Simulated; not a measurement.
# H12Cl, r2SCAN: a self-consistent calculation at fixed positions

Program: an electronic-structure code (development build), plane waves with its own PAW datasets. The cell is a slab in vacuum. It was generated, and needn't be a real material.

## Input

Lengths are in Å, energies in eV and positions fractional. Keys for the starting density, mixing and convergence are left out.

```yaml
crystal:
  lattice:
    - [3.864694, 0.0, 0.0]
    - [1.908718, -3.24822, 0.0]
    - [0.0, 0.0, 11.26359]
  atoms:
    - { symbol: H, position: [0.017884, 0.422807, 0.044367] }
    - { symbol: H, position: [0.615116, 0.304732, 0.221496] }
    - { symbol: H, position: [0.081668, 0.705164, 0.049436] }
    - { symbol: H, position: [0.830035, 0.157059, 0.136549] }
    - { symbol: H, position: [0.371662, 0.03984, 0.040877] }
    - { symbol: H, position: [0.148602, 0.827001, 0.139716] }
    - { symbol: H, position: [0.742851, 0.080118, 0.04335] }
    - { symbol: H, position: [0.29778, 0.626886, 0.23242] }
    - { symbol: H, position: [0.388377, 0.736746, 0.05045] }
    - { symbol: H, position: [0.198656, 0.140365, 0.150082] }
    - { symbol: H, position: [0.70004, 0.406193, 0.044087] }
    - { symbol: H, position: [0.312292, 0.260591, 0.23908] }
    - { symbol: Cl, position: [0.065582, 0.071257, 0.048616] }
kpoints:
  mp_grid: { grid: [5, 6, 1], shift: [0.5, 0.5, 0.0] }
magnetization:
  spin_polarized: false
scf:
  occupations: { method: cold, width: 0.1888 }
  lower_state_search: "off"
hamiltonian:
  pseudopotentials: { kind: paw }
  xc: r2scan
basis:
  ecutwfc: 500
```

## Result

- Free energy: -1244.7485 eV per cell, -95.7499 eV per atom (its zero depends on the PAW datasets)
- Energy extrapolated to zero smearing: -1244.7464 eV per cell
- Valence electrons: 19
- k-points at the start of the run: 15
- Spin: not polarised

Electrons near each atom are the smooth valence density's integral over a sphere (radii in Å: H 0.66, Cl 1.28). The spheres may overlap, only waves up to 11 Å⁻¹ are summed, and the values aren't ionic charges.

| Atom | Electrons |
|---|---|
| H 1 | 0.97 |
| H 2 | 0.61 |
| H 3 | 0.87 |
| H 4 | 0.99 |
| H 5 | 1.15 |
| H 6 | 0.93 |
| H 7 | 1.00 |
| H 8 | 0.60 |
| H 9 | 1.01 |
| H 10 | 0.88 |
| H 11 | 0.91 |
| H 12 | 0.56 |
| Cl 13 | 9.34 |

Long-wave Fourier components of the smooth valence density, as its integral over the cell times exp(-iG·r), in electrons:

| h k l | d, Å | Re | Im |
|---|---|---|---|
| 0 0 1 | 11.264 | 14.0 | -8.81 |
| 0 0 2 | 5.632 | 5.87 | -9.27 |
| 0 0 3 | 3.755 | 2.79 | -5.73 |
| 1 0 0 | 3.332 | 3.64 | -2.99 |
| 1 1 0 | 3.311 | 4.37 | -2.72 |
| 0 1 0 | 3.248 | 3.71 | -2.84 |
| 1 0 1 | 3.195 | 1.97 | -2.70 |
| 1 0 -1 | 3.195 | 5.44 | -0.93 |
| 1 1 1 | 3.176 | 2.90 | -5.11 |
| 1 1 -1 | 3.176 | 3.70 | -0.90 |
| 0 1 1 | 3.121 | 2.02 | -2.94 |
| 0 1 -1 | 3.121 | 5.09 | -0.70 |
| 1 0 2 | 2.868 | 1.65 | -2.42 |
| 1 0 -2 | 2.868 | 4.39 | 2.14 |

This state isn't known to be the ground state.
